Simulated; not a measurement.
# K4Ag2As2, PBE: a self-consistent calculation at fixed positions

Program: an electronic-structure code (development build), plane waves with its own PAW datasets. The cell is a crystal's, with a point defect. It was generated, and needn't be a real material.

## Input

Lengths are in Å, energies in eV and positions fractional. Keys for the starting density, mixing and convergence are left out.

```yaml
crystal:
  lattice:
    - [5.050504, 3.926134, 0.023705]
    - [5.074364, -3.956321, 0.069052]
    - [-0.055728, 0.034468, -6.056773]
  atoms:
    - { symbol: K, position: [0.686973, 0.958648, 0.756585] }
    - { symbol: K, position: [0.300179, 0.051001, 0.254452] }
    - { symbol: Ag, position: [0.985006, 0.667306, 0.242282] }
    - { symbol: K, position: [0.04458, 0.297907, 0.765115] }
    - { symbol: K, position: [0.483241, 0.481983, 0.998355] }
    - { symbol: Ag, position: [0.504895, 0.513377, 0.497313] }
    - { symbol: As, position: [0.22725, 0.767708, 0.739529] }
    - { symbol: As, position: [0.754763, 0.234682, 0.236379] }
kpoints:
  mp_grid: { grid: [3, 3, 3], shift: [0.0, 0.5, 0.0] }
magnetization:
  spin_polarized: false
scf:
  occupations: { method: methfessel_paxton, width: 0.1168 }
  lower_state_search: "off"
hamiltonian:
  pseudopotentials: { kind: paw }
  xc: pbe
basis:
  ecutwfc: 420
```

## Result

- Free energy: -31043.8915 eV per cell, -3880.4864 eV per atom (its zero depends on the PAW datasets)
- Energy extrapolated to zero smearing: -31043.8905 eV per cell
- Valence electrons: 104
- k-points at the start of the run: 14
- Spin: not polarised

Electrons near each atom are the smooth valence density's integral over a sphere (radii in Å: K 1.40, Ag 1.40, As 1.40). The spheres may overlap, only waves up to 11 Å⁻¹ are summed, and the values aren't ionic charges.

| Atom | Electrons |
|---|---|
| K 1 | 7.84 |
| K 2 | 7.84 |
| Ag 3 | 17.81 |
| K 4 | 7.84 |
| K 5 | 8.11 |
| Ag 6 | 18.09 |
| As 7 | 13.98 |
| As 8 | 13.99 |

Long-wave Fourier components of the smooth valence density, as the integral over the cell of the density times exp(-iG·r), in electrons:

| h k l | d, Å | Re | Im |
|---|---|---|---|
| 0 1 0 | 6.237 | -18.1 | 7.89 |
| 1 0 0 | 6.202 | -3.09 | -0.78 |
| 0 0 1 | 6.056 | -7.72 | -9.84 |
| 1 1 0 | 5.062 | 27.5 | 8.35 |
| 0 1 -1 | 4.389 | 17.1 | -9.96 |
| 1 0 -1 | 4.338 | -5.41 | 9.12 |
| 1 0 1 | 4.328 | 25.7 | -7.08 |
| 0 1 1 | 4.301 | -0.20 | 2.57 |
| 1 -1 0 | 3.941 | -9.33 | -8.15 |
| 1 1 -1 | 3.919 | -17.0 | -1.41 |
| 1 1 1 | 3.849 | -1.41 | 8.40 |
| 1 -1 1 | 3.320 | -33.4 | 4.58 |
| 1 -1 -1 | 3.286 | 15.9 | -4.91 |
| 0 2 0 | 3.119 | -4.35 | -9.45 |

This state isn't known to be the ground state.
